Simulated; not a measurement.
# In2H2, a composed functional: a self-consistent calculation at fixed positions

Program: an electronic-structure code (development build), plane waves with its own PAW datasets. The cell is a known structure type with other elements put in, then strained and with its atoms displaced. It was generated, and needn't be a real material.

## Input

Lengths are in Å, energies in eV and positions fractional. Keys for the starting density, mixing and convergence are left out.

```yaml
crystal:
  lattice:
    - [3.559283, 0.040851, -0.106477]
    - [-1.744264, 2.753785, 0.111274]
    - [-0.171574, 0.107984, 5.531326]
  atoms:
    - { symbol: In, position: [0.288058, 0.604795, 0.986075] }
    - { symbol: In, position: [0.692307, 0.307066, 0.478648] }
    - { symbol: H, position: [0.32323, 0.619693, 0.45375] }
    - { symbol: H, position: [0.642782, 0.354557, 0.879904] }
kpoints:
  mp_grid: { grid: [6, 6, 3], shift: [0.5, 0.0, 0.0] }
magnetization:
  spin_polarized: false
scf:
  occupations: { method: fermi_dirac, width: 0.023 }
  lower_state_search: "off"
hamiltonian:
  pseudopotentials: { kind: paw }
  xc: { exchange: slater, correlation: pbe }
basis:
  ecutwfc: 420
```

## Result

- Free energy: -10831.7338 eV per cell, -2707.9335 eV per atom (its zero depends on the PAW datasets)
- Energy extrapolated to zero smearing: -10831.7327 eV per cell
- Valence electrons: 28
- k-points at the start of the run: 54
- Spin: not polarised

Electrons near each atom are the smooth valence density's integral over a sphere (radii in Å: In 1.40, H 0.66). The spheres may overlap, only waves up to 11 Å⁻¹ are summed, and the values aren't ionic charges.

| Atom | Electrons |
|---|---|
| In 1 | 11.51 |
| In 2 | 11.57 |
| H 3 | 0.61 |
| H 4 | 0.59 |

Long-wave Fourier components of the smooth valence density, as its integral over the cell times exp(-iG·r), in electrons:

| h k l | d, Å | Re | Im |
|---|---|---|---|
| 0 0 1 | 5.520 | -0.13 | -0.18 |
| 1 0 0 | 3.028 | -5.15 | -0.34 |
| 1 -1 0 | 2.957 | -8.90 | 1.85 |
| 0 1 0 | 2.772 | -8.76 | -2.32 |
| 0 0 2 | 2.760 | 14.1 | 3.94 |
| 1 -1 -1 | 2.690 | 2.96 | 9.26 |
| 1 0 -1 | 2.689 | -0.20 | -12.0 |
| 1 0 1 | 2.622 | 1.70 | -11.7 |
| 1 -1 1 | 2.530 | 1.66 | 9.42 |
| 0 1 1 | 2.519 | -3.38 | 8.79 |
| 0 1 -1 | 2.437 | -1.83 | 8.98 |
| 1 -1 -2 | 2.096 | -6.06 | 3.18 |
| 1 0 -2 | 2.071 | -2.54 | 0.45 |
| 1 0 2 | 2.010 | -3.41 | -1.55 |

This state isn't known to be the ground state.
